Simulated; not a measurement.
# ZrTe4Ta2Sb2, r2SCAN: a self-consistent calculation at fixed positions

Program: an electronic-structure code (development build), plane waves with its own PAW datasets. The cell is a known structure type with other elements put in, at an estimated volume. It was generated, and needn't be a real material.

## Input

Lengths are in Å, energies in eV and positions fractional. Keys for the starting density, mixing and convergence are left out.

```yaml
crystal:
  lattice:
    - [6.110167, 0.0, 0.0]
    - [3.055083, -7.118513, 0.0]
    - [0.0, 0.0, -6.119555]
  atoms:
    - { symbol: Zr, position: [0.0, 0.0, 0.0] }
    - { symbol: Te, position: [0.13618, 0.21242, 0.24098] }
    - { symbol: Te, position: [0.86382, 0.78758, 0.24098] }
    - { symbol: Te, position: [0.3486, 0.78758, 0.75902] }
    - { symbol: Te, position: [0.6514, 0.21242, 0.75902] }
    - { symbol: Ta, position: [0.0, 0.0, 0.5] }
    - { symbol: Ta, position: [0.5, 0.0, 0.0] }
    - { symbol: Sb, position: [0.5, 0.5, 0.2603] }
    - { symbol: Sb, position: [0.0, 0.5, 0.7397] }
kpoints:
  mp_grid: { grid: [3, 3, 3], shift: [0.0, 0.5, 0.5] }
magnetization:
  spin_polarized: false
scf:
  occupations: { method: fermi_dirac }
  lower_state_search: "off"
hamiltonian:
  pseudopotentials: { kind: paw }
  xc: r2scan
basis:
  ecutwfc: 500
```

## Result

- Free energy: -65055.6918 eV per cell, -7228.4102 eV per atom (its zero depends on the PAW datasets)
- Energy extrapolated to zero smearing: -65055.5336 eV per cell
- Valence electrons: 132
- k-points at the start of the run: 8
- Spin: not polarised

Electrons near each atom are the smooth valence density's integral over a sphere (radii in Å: Zr 1.40, Te 1.40, Ta 1.40, Sb 1.40). The spheres may overlap, only waves up to 11 Å⁻¹ are summed, and the values aren't ionic charges.

| Atom | Electrons |
|---|---|
| Zr 1 | 10.58 |
| Te 2 | 14.40 |
| Te 3 | 14.40 |
| Te 4 | 14.40 |
| Te 5 | 14.40 |
| Ta 6 | 11.28 |
| Ta 7 | 11.30 |
| Sb 8 | 12.79 |
| Sb 9 | 12.79 |

Long-wave Fourier components of the smooth valence density, as its integral over the cell times exp(-iG·r), in electrons:

| h k l | d, Å | Re | Im |
|---|---|---|---|
| 0 1 0 | 7.119 | 19.6 | 0.00 |
| 0 0 1 | 6.120 | 11.3 | 0.00 |
| 1 0 0 | 5.615 | 11.6 | 0.00 |
| 1 1 0 | 5.615 | 11.6 | 0.00 |
| 0 1 1 | 4.641 | 10.9 | 0.00 |
| 0 1 -1 | 4.641 | 10.9 | 0.00 |
| 1 0 1 | 4.137 | -9.38 | -7.16 |
| 1 0 -1 | 4.137 | -9.38 | 7.16 |
| 1 1 1 | 4.137 | -9.38 | 7.16 |
| 1 1 -1 | 4.137 | -9.38 | -7.16 |
| 1 2 0 | 3.748 | 6.69 | 0.00 |
| 1 -1 0 | 3.748 | 6.69 | 0.00 |
| 0 2 0 | 3.559 | 4.81 | 0.00 |
| 1 2 1 | 3.196 | -7.69 | 54.4 |

This state isn't known to be the ground state.
